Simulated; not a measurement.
# PtCs2Cl6, a composed functional: a self-consistent calculation at fixed positions

Program: an electronic-structure code (development build), plane waves with its own PAW datasets. The cell is strained, with displaced atoms. It was generated, and needn't be a real material.

## Input

Lengths are in Å, energies in eV and positions fractional. Keys for the starting density, mixing and convergence are left out.

```yaml
crystal:
  lattice:
    - [0.066114, 5.149863, 5.017981]
    - [5.295697, -0.074226, 5.158321]
    - [5.12378, 5.118287, 0.097691]
  atoms:
    - { symbol: Pt, position: [0.02047, 0.026363, 0.999348] }
    - { symbol: Cs, position: [0.249595, 0.21273, 0.287946] }
    - { symbol: Cs, position: [0.744848, 0.760022, 0.78909] }
    - { symbol: Cl, position: [0.787179, 0.230366, 0.200601] }
    - { symbol: Cl, position: [0.250769, 0.774538, 0.194804] }
    - { symbol: Cl, position: [0.24335, 0.804026, 0.737917] }
    - { symbol: Cl, position: [0.731751, 0.233171, 0.758861] }
    - { symbol: Cl, position: [0.22127, 0.245328, 0.757737] }
    - { symbol: Cl, position: [0.771649, 0.758063, 0.256228] }
kpoints:
  mp_grid: { grid: [2, 2, 2], shift: [0, 0, 0] }
magnetization:
  spin_polarized: false
scf:
  occupations: { method: methfessel_paxton, width: 0.2489 }
hamiltonian:
  pseudopotentials: { kind: paw }
  xc:
    exchange: pbe
    correlation: pbe
    exx: { coeff: 0.134, omega: 0.316 }
basis:
  ecutwfc: 420
```

## Result

The hybrid ran on the mesh above. Its free energy and density were then corrected to a 3×3×3 mesh, by adding the change that a PBE run showed between the two meshes.

- Free energy: -30359.4459 eV per cell, -3373.2718 eV per atom (its zero depends on the PAW datasets)
- Valence electrons: 78
- k-points at the start of the run: 8
- Spin: not polarised

Electrons near each atom are the smooth valence density's integral over a sphere (radii in Å: Pt 1.40, Cs 1.40, Cl 1.28). The spheres may overlap, only waves up to 11 Å⁻¹ are summed, and the values aren't ionic charges.

| Atom | Electrons |
|---|---|
| Pt 1 | 17.28 |
| Cs 2 | 6.70 |
| Cs 3 | 6.70 |
| Cl 4 | 6.44 |
| Cl 5 | 6.28 |
| Cl 6 | 6.19 |
| Cl 7 | 6.12 |
| Cl 8 | 6.40 |
| Cl 9 | 6.15 |

Long-wave Fourier components of the smooth valence density, as the integral over the cell of the density times exp(-iG·r), in electrons:

| h k l | d, Å | Re | Im |
|---|---|---|---|
| 0 1 0 | 6.070 | 22.0 | -2.67 |
| 1 1 1 | 5.956 | 17.9 | -3.94 |
| 1 0 0 | 5.850 | 17.8 | -2.00 |
| 0 0 1 | 5.804 | 19.1 | 0.76 |
| 0 1 1 | 5.172 | 14.6 | -0.72 |
| 1 0 1 | 5.170 | 14.3 | -0.61 |
| 1 1 0 | 5.035 | 13.1 | -7.45 |
| 1 2 1 | 3.695 | 11.3 | -3.29 |
| 1 -1 0 | 3.694 | 12.4 | -0.64 |
| 0 1 -1 | 3.621 | 11.2 | -0.91 |
| 1 1 2 | 3.620 | 11.6 | -11.4 |
| 2 1 1 | 3.594 | 11.1 | -8.88 |
| 1 0 -1 | 3.527 | 11.4 | 1.50 |
| 0 2 1 | 3.172 | 5.49 | -3.32 |

This state isn't known to be the ground state.
